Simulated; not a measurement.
# Se3, r2SCAN: a self-consistent calculation at fixed positions

Program: an electronic-structure code (development build), plane waves with its own PAW datasets. The cell is a known structure type with other elements put in, at an estimated volume, with no exact symmetry. It was generated, and needn't be a real material.

## Input

Lengths are in Å, energies in eV and positions fractional. Keys for the starting density, mixing and convergence are left out.

```yaml
crystal:
  lattice:
    - [-0.02794437, 4.22913154, 0.00572719]
    - [3.72413631, -2.13951524, -0.00818786]
    - [-0.10933184, -0.00401024, -3.48551066]
  atoms:
    - { symbol: Se, position: [0.352302, 0.66359, 0.351552] }
    - { symbol: Se, position: [0.700067, 0.35389, 0.688229] }
    - { symbol: Se, position: [0.980116, 0.004421, 0.010893] }
kpoints:
  mp_grid: { grid: [5, 5, 5], shift: [0.0, 0.5, 0.5] }
magnetization:
  spin_polarized: false
scf:
  occupations: { method: fermi_dirac }
  lower_state_search: "off"
hamiltonian:
  pseudopotentials: { kind: paw }
  xc: r2scan
basis:
  ecutwfc: 500
```

## Result

- Free energy: -16432.7931 eV per cell, -5477.5977 eV per atom (its zero depends on the PAW datasets)
- Energy extrapolated to zero smearing: -16432.7724 eV per cell
- Valence electrons: 48
- k-points at the start of the run: 63
- Spin: not polarised

Electrons near each atom are the smooth valence density's integral over a sphere (radii in Å: Se 1.40). The spheres may overlap, only waves up to 11 Å⁻¹ are summed, and the values aren't ionic charges.

| Atom | Electrons |
|---|---|
| Se 1 | 14.98 |
| Se 2 | 14.98 |
| Se 3 | 14.99 |

Long-wave Fourier components of the smooth valence density, as its integral over the cell times exp(-iG·r), in electrons:

| h k l | d, Å | Re | Im |
|---|---|---|---|
| 0 1 0 | 3.708 | -1.50 | 0.41 |
| 1 -1 0 | 3.695 | 0.53 | 3.09 |
| 1 0 0 | 3.653 | 1.01 | 3.30 |
| 0 0 1 | 3.486 | 0.28 | 0.63 |
| 0 1 -1 | 2.579 | 1.10 | -0.21 |
| 1 -1 1 | 2.552 | 28.4 | -3.67 |
| 1 0 -1 | 2.543 | 28.7 | 1.09 |
| 1 -1 -1 | 2.520 | -0.88 | 1.92 |
| 0 1 1 | 2.503 | 28.1 | -4.30 |
| 1 0 1 | 2.500 | -0.49 | 3.49 |
| 1 -2 0 | 2.147 | 24.8 | 0.59 |
| 1 1 0 | 2.122 | 24.3 | -2.77 |
| 2 -1 0 | 2.114 | 23.8 | -2.20 |
| 0 2 0 | 1.854 | 1.97 | 0.18 |

This state isn't known to be the ground state.
